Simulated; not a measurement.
# GeAuGd, a composed functional: a self-consistent calculation at fixed positions

Program: an electronic-structure code (development build), plane waves with its own PAW datasets. The cell is a known structure type with other elements put in, then strained and with its atoms displaced. It was generated, and needn't be a real material.

## Input

Lengths are in Å, energies in eV and positions fractional. Keys for the starting density, mixing and convergence are left out.

```yaml
crystal:
  lattice:
    - [-0.004424, 3.235057, 3.23116]
    - [3.210974, -0.000689, 3.227424]
    - [3.190286, 3.210633, 0.019999]
  atoms:
    - { symbol: Ge, position: [0.06613, 0.931851, 0.99884] }
    - { symbol: Au, position: [0.287222, 0.220901, 0.242948] }
    - { symbol: Gd, position: [0.499057, 0.472612, 0.524183] }
kpoints:
  mp_grid: { grid: [5, 5, 5], shift: [0.5, 0.0, 0.0] }
magnetization:
  spin_polarized: false
scf:
  occupations: { method: fermi_dirac }
  lower_state_search: "off"
hamiltonian:
  pseudopotentials: { kind: paw }
  xc: { exchange: { rpbe: 0.41, rpw86: 0.59 }, correlation: lda }
basis:
  ecutwfc: 420
```

## Result

- Free energy: -27089.0696 eV per cell, -9029.6899 eV per atom (its zero depends on the PAW datasets)
- Energy extrapolated to zero smearing: -27088.9205 eV per cell
- Valence electrons: 51
- k-points at the start of the run: 63
- Spin: not polarised

Electrons near each atom are the smooth valence density's integral over a sphere (radii in Å: Ge 1.40, Au 1.40, Gd 1.40). The spheres may overlap, only waves up to 11 Å⁻¹ are summed, and the values aren't ionic charges.

| Atom | Electrons |
|---|---|
| Ge 1 | 12.96 |
| Au 2 | 18.16 |
| Gd 3 | 16.04 |

Long-wave Fourier components of the smooth valence density, as its integral over the cell times exp(-iG·r), in electrons:

| h k l | d, Å | Re | Im |
|---|---|---|---|
| 1 0 0 | 3.725 | -5.67 | -17.9 |
| 0 1 0 | 3.719 | 0.21 | -11.2 |
| 1 1 1 | 3.718 | -1.42 | 13.7 |
| 0 0 1 | 3.687 | -0.72 | -11.8 |
| 1 0 1 | 3.223 | 8.14 | -3.30 |
| 1 1 0 | 3.219 | 8.70 | 2.75 |
| 0 1 1 | 3.203 | 8.20 | 1.68 |
| 2 1 1 | 2.286 | 23.8 | -4.91 |
| 1 -1 0 | 2.281 | 21.1 | -10.8 |
| 1 2 1 | 2.276 | 23.5 | 6.54 |
| 0 1 -1 | 2.269 | 23.3 | 6.95 |
| 1 0 -1 | 2.265 | 23.3 | -4.39 |
| 1 1 2 | 2.263 | 24.3 | -0.44 |
| 2 0 1 | 1.950 | 1.26 | 1.72 |

A later search on this cell and these settings reached a state 37 meV per atom lower, so the state above isn't the ground state.
